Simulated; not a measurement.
# RuNiCr4O8, r2SCAN: a self-consistent calculation at fixed positions

Program: an electronic-structure code (development build), plane waves with its own PAW datasets. The cell is a crystal's, with a point defect. It was generated, and needn't be a real material.

## Input

Lengths are in Å, energies in eV and positions fractional. Keys for the starting density, mixing and convergence are left out.

```yaml
crystal:
  lattice:
    - [0.065191, 4.201748, 4.221598]
    - [4.275274, 0.068502, 4.218287]
    - [4.282465, 4.205628, 0.061312]
  atoms:
    - { symbol: Ru, position: [0.020033, 0.998626, 0.990209] }
    - { symbol: Ni, position: [0.267798, 0.227309, 0.252985] }
    - { symbol: Cr, position: [0.637656, 0.617561, 0.637207] }
    - { symbol: Cr, position: [0.126059, 0.587863, 0.642998] }
    - { symbol: Cr, position: [0.614032, 0.621659, 0.131463] }
    - { symbol: Cr, position: [0.630817, 0.115615, 0.621317] }
    - { symbol: O, position: [0.416033, 0.365827, 0.34615] }
    - { symbol: O, position: [0.387616, 0.865757, 0.852318] }
    - { symbol: O, position: [0.389279, 0.362987, 0.851634] }
    - { symbol: O, position: [0.882488, 0.374425, 0.873572] }
    - { symbol: O, position: [0.864834, 0.379318, 0.356199] }
    - { symbol: O, position: [0.876826, 0.875471, 0.910592] }
    - { symbol: O, position: [0.382191, 0.854386, 0.382117] }
    - { symbol: O, position: [0.867526, 0.882853, 0.373426] }
kpoints:
  mp_grid: { grid: [4, 4, 4], shift: [0.5, 0.0, 0.0] }
magnetization:
  spin_polarized: false
scf:
  occupations: { method: fermi_dirac }
  lower_state_search: "off"
hamiltonian:
  pseudopotentials: { kind: paw }
  xc: r2scan
total_charge: -1
basis:
  ecutwfc: 500
```

## Result

- Free energy: -29796.0951 eV per cell, -2128.2925 eV per atom (its zero depends on the PAW datasets)
- Energy extrapolated to zero smearing: -29795.8427 eV per cell
- Valence electrons: 139
- k-points at the start of the run: 32
- Spin: not polarised

Electrons near each atom are the smooth valence density's integral over a sphere (radii in Å: Ru 1.40, Ni 1.38, Cr 1.40, O 0.95). The spheres may overlap, only waves up to 11 Å⁻¹ are summed, and the values aren't ionic charges.

| Atom | Electrons |
|---|---|
| Ru 1 | 16.82 |
| Ni 2 | 18.41 |
| Cr 3 | 13.74 |
| Cr 4 | 13.68 |
| Cr 5 | 13.90 |
| Cr 6 | 13.74 |
| O 7 | 5.75 |
| O 8 | 5.90 |
| O 9 | 5.75 |
| O 10 | 5.89 |
| O 11 | 5.71 |
| O 12 | 5.85 |
| O 13 | 5.74 |
| O 14 | 5.80 |

Long-wave Fourier components of the smooth valence density, as its integral over the cell times exp(-iG·r), in electrons:

| h k l | d, Å | Re | Im |
|---|---|---|---|
| 1 1 1 | 4.926 | -1.27 | -4.10 |
| 0 0 1 | 4.831 | -2.41 | 1.47 |
| 1 0 0 | 4.826 | -7.09 | 1.49 |
| 0 1 0 | 4.820 | -3.38 | -1.30 |
| 0 1 1 | 4.245 | -3.12 | -1.28 |
| 1 1 0 | 4.189 | -4.12 | -2.15 |
| 1 0 1 | 4.169 | -0.05 | 1.23 |
| 1 2 1 | 3.002 | 22.5 | 7.53 |
| 1 1 2 | 3.000 | 23.6 | 4.49 |
| 2 1 1 | 2.978 | 23.3 | 0.09 |
| 1 0 -1 | 2.962 | 22.5 | -4.69 |
| 1 -1 0 | 2.949 | 22.4 | -2.82 |
| 0 1 -1 | 2.932 | 21.9 | 4.28 |
| 1 2 2 | 2.578 | 17.1 | -22.0 |

This state isn't known to be the ground state.
